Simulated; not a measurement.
# Pt3Lu2, a composed functional: a self-consistent calculation at fixed positions

Program: an electronic-structure code (development build), plane waves with its own PAW datasets. The cell is a crystal's, with a point defect. It was generated, and needn't be a real material.

## Input

Lengths are in Å, energies in eV and positions fractional. Keys for the starting density, mixing and convergence are left out.

```yaml
crystal:
  lattice:
    - [-1.988499, 5.998161, 4.70886]
    - [4.186545, 0.07781, -0.010257]
    - [2.144118, 2.166507, -4.857347]
  atoms:
    - { symbol: Pt, position: [0.346999, 0.235353, 0.913039] }
    - { symbol: Pt, position: [0.904568, 0.1879, 0.387601] }
    - { symbol: Pt, position: [0.604068, 0.756438, 0.140676] }
    - { symbol: Lu, position: [0.001074, 0.993141, 0.017889] }
    - { symbol: Lu, position: [0.528941, 0.981315, 0.595693] }
kpoints:
  mp_grid: { grid: [3, 5, 4], shift: [0.0, 0.5, 0.5] }
magnetization:
  spin_polarized: false
scf:
  occupations: { method: fermi_dirac }
  lower_state_search: "off"
hamiltonian:
  pseudopotentials: { kind: paw }
  xc:
    exchange: { pbe: { weight: 1.0, kappa: 1.297, mu: 0.2779 } }
    correlation: { pbe: { weight: 1.0, beta: 0.0364 } }
basis:
  ecutwfc: 420
```

## Result

- Free energy: -67655.5528 eV per cell, -13531.1106 eV per atom (its zero depends on the PAW datasets)
- Energy extrapolated to zero smearing: -67655.4895 eV per cell
- Valence electrons: 104
- k-points at the start of the run: 30
- Spin: not polarised

Electrons near each atom are the smooth valence density's integral over a sphere (radii in Å: Pt 1.40, Lu 1.40). The spheres may overlap, only waves up to 11 Å⁻¹ are summed, and the values aren't ionic charges.

| Atom | Electrons |
|---|---|
| Pt 1 | 16.77 |
| Pt 2 | 16.73 |
| Pt 3 | 16.77 |
| Lu 4 | 22.65 |
| Lu 5 | 22.61 |

Long-wave Fourier components of the smooth valence density, as its integral over the cell times exp(-iG·r), in electrons:

| h k l | d, Å | Re | Im |
|---|---|---|---|
| 1 0 0 | 7.415 | -8.51 | 9.80 |
| 0 0 1 | 5.134 | 14.6 | -3.96 |
| 1 0 -1 | 4.813 | -2.80 | 3.02 |
| 1 -1 -1 | 3.843 | 32.0 | -4.41 |
| 0 1 0 | 3.832 | 45.1 | -9.03 |
| 1 0 1 | 3.805 | 28.0 | -28.4 |
| 0 1 1 | 3.724 | 8.63 | 10.9 |
| 2 0 0 | 3.707 | 40.2 | 4.60 |
| 1 -1 0 | 3.611 | 15.2 | 19.2 |
| 2 0 -1 | 3.434 | 2.96 | -1.27 |
| 1 1 0 | 3.229 | -7.79 | -7.69 |
| 2 -1 -1 | 3.167 | -14.0 | -19.7 |
| 1 1 1 | 2.977 | -1.81 | -13.5 |
| 2 -1 0 | 2.867 | 4.12 | -7.38 |

This state isn't known to be the ground state.
